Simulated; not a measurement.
# GeF3, PBE: a self-consistent calculation at fixed positions

Program: an electronic-structure code (development build), plane waves with its own PAW datasets. The cell is a known structure type with other elements put in, then strained and with its atoms displaced. It was generated, and needn't be a real material.

## Input

Lengths are in Å, energies in eV and positions fractional. Keys for the starting density, mixing and convergence are left out.

```yaml
crystal:
  lattice:
    - [-0.022622, 2.752261, 2.75352]
    - [2.680959, 0.022761, 2.708137]
    - [2.701187, 2.727104, 0.002534]
  atoms:
    - { symbol: Ge, position: [0.001184, 0.007841, 0.011784] }
    - { symbol: F, position: [0.518693, 0.480955, 0.497993] }
    - { symbol: F, position: [0.219482, 0.244486, 0.270356] }
    - { symbol: F, position: [0.714766, 0.759978, 0.748726] }
kpoints:
  mp_grid: { grid: [6, 6, 6], shift: [0.5, 0.0, 0.5] }
magnetization:
  spin_polarized: false
scf:
  occupations: { method: fermi_dirac }
  lower_state_search: "off"
hamiltonian:
  pseudopotentials: { kind: paw }
  xc: pbe
basis:
  ecutwfc: 420
```

## Result

- Free energy: -6716.6208 eV per cell, -1679.1552 eV per atom (its zero depends on the PAW datasets)
- Energy extrapolated to zero smearing: -6716.5638 eV per cell
- Valence electrons: 35
- k-points at the start of the run: 108
- Spin: not polarised

Electrons near each atom are the smooth valence density's integral over a sphere (radii in Å: Ge 1.40, F 0.96). The spheres may overlap, only waves up to 11 Å⁻¹ are summed, and the values aren't ionic charges.

| Atom | Electrons |
|---|---|
| Ge 1 | 12.23 |
| F 2 | 6.63 |
| F 3 | 6.62 |
| F 4 | 6.62 |

Long-wave Fourier components of the smooth valence density, as its integral over the cell times exp(-iG·r), in electrons:

| h k l | d, Å | Re | Im |
|---|---|---|---|
| 1 0 0 | 3.176 | 3.96 | 0.56 |
| 1 1 1 | 3.141 | 4.35 | -1.27 |
| 0 0 1 | 3.138 | 3.28 | -0.74 |
| 0 1 0 | 3.107 | 4.60 | -1.14 |
| 1 1 0 | 2.729 | 4.06 | -2.45 |
| 1 0 1 | 2.728 | 3.96 | -2.75 |
| 0 1 1 | 2.702 | 3.78 | 0.33 |
| 2 1 1 | 1.946 | 18.2 | 1.18 |
| 1 0 -1 | 1.935 | 18.3 | 1.99 |
| 1 -1 0 | 1.920 | 18.1 | 1.06 |
| 1 1 2 | 1.919 | 18.2 | -0.78 |
| 0 1 -1 | 1.913 | 18.3 | 0.92 |
| 1 2 1 | 1.905 | 18.1 | 0.14 |
| 2 1 0 | 1.659 | 3.07 | -0.09 |

This state isn't known to be the ground state.
